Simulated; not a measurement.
# Be2Se2, a composed functional: a self-consistent calculation at fixed positions

Program: an electronic-structure code (development build), plane waves with its own PAW datasets. The cell is strained, with displaced atoms. It was generated, and needn't be a real material.

## Input

Lengths are in Å, energies in eV and positions fractional. Keys for the starting density, mixing and convergence are left out.

```yaml
crystal:
  lattice:
    - [-2.647388, 5.288517, 2.688421]
    - [2.51544, -0.014142, 2.584758]
    - [2.50077, 2.570686, 0.000527]
  atoms:
    - { symbol: Be, position: [0.005215, 0.893138, 0.103158] }
    - { symbol: Be, position: [0.475308, 0.567025, 0.965627] }
    - { symbol: Se, position: [0.121466, 0.398522, 0.198263] }
    - { symbol: Se, position: [0.610006, 0.839586, 0.276698] }
kpoints:
  mp_grid: { grid: [2, 4, 4], shift: [0, 0, 0] }
magnetization:
  spin_polarized: false
scf:
  occupations: { method: fermi_dirac }
hamiltonian:
  pseudopotentials: { kind: paw }
  xc:
    exchange: pbe
    correlation: pbe
    exx: { coeff: 0.223, omega: 0.193 }
basis:
  ecutwfc: 420
```

## Result

The hybrid ran on the mesh above. Its free energy and density were then corrected to a 3×6×6 mesh, by adding the change that a PBE run showed between the two meshes.

- Free energy: -11128.6541 eV per cell, -2782.1635 eV per atom (its zero depends on the PAW datasets)
- Valence electrons: 36
- k-points at the start of the run: 20
- Spin: not polarised

Electrons near each atom are the smooth valence density's integral over a sphere (radii in Å: Be 1.31, Se 1.40). The spheres may overlap, only waves up to 11 Å⁻¹ are summed, and the values aren't ionic charges.

| Atom | Electrons |
|---|---|
| Be 1 | 2.40 |
| Be 2 | 2.27 |
| Se 3 | 15.43 |
| Se 4 | 15.27 |

Long-wave Fourier components of the smooth valence density, as its integral over the cell times exp(-iG·r), in electrons:

| h k l | d, Å | Re | Im |
|---|---|---|---|
| 1 0 0 | 6.116 | -0.72 | -1.02 |
| 0 1 0 | 3.115 | -3.22 | 3.39 |
| 1 0 1 | 3.102 | 3.67 | -3.38 |
| 2 0 0 | 3.058 | 3.67 | -21.9 |
| 0 1 1 | 3.042 | -0.85 | -0.90 |
| 1 -1 0 | 2.978 | 0.32 | 21.5 |
| 0 0 1 | 2.955 | 2.54 | -21.1 |
| 1 1 1 | 2.955 | -2.73 | 21.3 |
| 2 0 1 | 2.610 | -18.6 | -3.85 |
| 1 1 0 | 2.610 | -18.6 | -1.73 |
| 1 -1 -1 | 2.540 | -18.7 | 1.16 |
| 2 1 1 | 2.394 | 0.20 | -0.11 |
| 2 -1 0 | 2.384 | -1.66 | 1.00 |
| 1 0 -1 | 2.367 | 3.56 | -3.46 |

This state isn't known to be the ground state.
